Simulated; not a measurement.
# Pb2Re2Cl2O4, LDA: a self-consistent calculation at fixed positions

Program: an electronic-structure code (development build), plane waves with its own PAW datasets. The cell is a known structure type with other elements put in, at an estimated volume. It was generated, and needn't be a real material.

## Input

Lengths are in Å, energies in eV and positions fractional. Keys for the starting density, mixing and convergence are left out.

```yaml
crystal:
  lattice:
    - [-5.32968406, 0.0, 0.0]
    - [0.0, -5.28043225, 0.0]
    - [2.66484253, 0.0, 5.8842483]
  atoms:
    - { symbol: Pb, position: [0.385, 0.75, 0.77] }
    - { symbol: Pb, position: [0.615, 0.25, 0.23] }
    - { symbol: Re, position: [0.09, 0.75, 0.18] }
    - { symbol: Re, position: [0.91, 0.25, 0.82] }
    - { symbol: Cl, position: [0.75, 0.75, 0.5] }
    - { symbol: Cl, position: [0.25, 0.25, 0.5] }
    - { symbol: O, position: [0.75, 0.0, 0.0] }
    - { symbol: O, position: [0.25, 0.5, 0.0] }
    - { symbol: O, position: [0.25, 0.0, 0.0] }
    - { symbol: O, position: [0.75, 0.5, 0.0] }
kpoints:
  mp_grid: { grid: [4, 4, 3], shift: [0.0, 0.5, 0.5] }
magnetization:
  spin_polarized: true
  magnetic_field: 7.18
scf:
  occupations: { method: fermi_dirac, width: 0.1189 }
hamiltonian:
  pseudopotentials: { kind: paw }
  xc: lda
basis:
  ecutwfc: 420
```

## Result

- Free energy: -48721.7549 eV per cell, -4872.1755 eV per atom (its zero depends on the PAW datasets)
- Energy extrapolated to zero smearing: -48721.5732 eV per cell
- Valence electrons: 96
- k-points at the start of the run: 14
- Spin: collinear, with every site's spin moment under 0.01 μB

Electrons near each atom are the smooth valence density's integral over a sphere (radii in Å: Pb 1.40, Re 1.40, Cl 1.28, O 0.95). The spheres may overlap, only waves up to 11 Å⁻¹ are summed, and the values aren't ionic charges.

| Atom | Electrons |
|---|---|
| Pb 1 | 12.03 |
| Pb 2 | 12.03 |
| Re 3 | 13.32 |
| Re 4 | 13.32 |
| Cl 5 | 6.12 |
| Cl 6 | 6.12 |
| O 7 | 5.61 |
| O 8 | 5.61 |
| O 9 | 5.61 |
| O 10 | 5.61 |

Long-wave Fourier components of the smooth valence density, as its integral over the cell times exp(-iG·r), in electrons:

| h k l | d, Å | Re | Im |
|---|---|---|---|
| 0 0 1 | 5.884 | 24.0 | 0.00 |
| 1 0 0 | 4.855 | 3.62 | 0.00 |
| 1 0 -1 | 4.855 | 3.62 | 0.00 |
| 0 1 1 | 3.930 | -0.19 | 0.00 |
| 0 1 -1 | 3.930 | 0.19 | 0.00 |
| 1 1 0 | 3.574 | 13.3 | 0.00 |
| 1 -1 0 | 3.574 | -13.3 | 0.00 |
| 1 1 -1 | 3.574 | -13.3 | 0.00 |
| 1 -1 -1 | 3.574 | 13.3 | 0.00 |
| 1 0 1 | 3.159 | 6.89 | 0.00 |
| 1 0 -2 | 3.159 | 6.89 | 0.00 |
| 0 0 2 | 2.942 | 0.21 | 0.00 |
| 1 1 1 | 2.711 | 31.2 | 0.00 |
| 1 1 -2 | 2.711 | -31.2 | 0.00 |

This state isn't known to be the ground state.
